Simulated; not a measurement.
# O6Te2, PBEsol: a self-consistent calculation at fixed positions

Program: an electronic-structure code (development build), plane waves with its own PAW datasets. The cell is strained, with displaced atoms. It was generated, and needn't be a real material.

## Input

Lengths are in Å, energies in eV and positions fractional. Keys for the starting density, mixing and convergence are left out.

```yaml
crystal:
  lattice:
    - [2.409677, -4.44408, -0.173997]
    - [0.073357, 2.737092, -4.086709]
    - [2.78035, 4.332072, 0.002556]
  atoms:
    - { symbol: O, position: [0.867374, 0.747611, 0.721912] }
    - { symbol: O, position: [0.254249, 0.362616, 0.768587] }
    - { symbol: O, position: [0.596764, 0.112587, 0.745264] }
    - { symbol: O, position: [0.106974, 0.236346, 0.255055] }
    - { symbol: O, position: [0.745262, 0.597345, 0.237214] }
    - { symbol: O, position: [0.385696, 0.876977, 0.255164] }
    - { symbol: Te, position: [0.008582, 0.012387, 0.999003] }
    - { symbol: Te, position: [0.510538, 0.482264, 0.509077] }
kpoints:
  mp_grid: { grid: [4, 4, 4], shift: [0.5, 0.0, 0.5] }
magnetization:
  spin_polarized: false
scf:
  occupations: { method: fermi_dirac }
  lower_state_search: "off"
hamiltonian:
  pseudopotentials: { kind: paw }
  xc: pbesol
basis:
  ecutwfc: 420
```

## Result

- Free energy: -17158.8551 eV per cell, -2144.8569 eV per atom (its zero depends on the PAW datasets)
- Energy extrapolated to zero smearing: -17158.8550 eV per cell
- Valence electrons: 68
- k-points at the start of the run: 32
- Spin: not polarised

Electrons near each atom are the smooth valence density's integral over a sphere (radii in Å: O 0.95, Te 1.40). The spheres may overlap, only waves up to 11 Å⁻¹ are summed, and the values aren't ionic charges.

| Atom | Electrons |
|---|---|
| O 1 | 5.75 |
| O 2 | 5.78 |
| O 3 | 5.87 |
| O 4 | 5.77 |
| O 5 | 5.67 |
| O 6 | 5.76 |
| Te 7 | 15.09 |
| Te 8 | 15.40 |

Long-wave Fourier components of the smooth valence density, as its integral over the cell times exp(-iG·r), in electrons:

| h k l | d, Å | Re | Im |
|---|---|---|---|
| 0 0 1 | 4.258 | -0.36 | 0.61 |
| 1 0 0 | 4.241 | -0.89 | 0.30 |
| 0 1 0 | 4.140 | 0.41 | -2.79 |
| 1 -1 -1 | 4.049 | -0.33 | 1.00 |
| 1 0 -1 | 3.698 | 23.4 | -0.55 |
| 0 1 1 | 3.625 | 23.2 | -0.59 |
| 1 -1 0 | 3.516 | 24.0 | -2.42 |
| 1 1 0 | 2.608 | 4.29 | -2.16 |
| 1 0 1 | 2.596 | 13.1 | -2.74 |
| 0 1 -1 | 2.574 | 12.2 | -0.55 |
| 1 -1 -2 | 2.570 | 15.2 | 0.63 |
| 2 -1 -1 | 2.523 | 5.05 | -1.68 |
| 1 -2 -1 | 2.458 | 3.42 | -0.22 |
| 1 0 -2 | 2.231 | -1.93 | -0.16 |

This state isn't known to be the ground state.
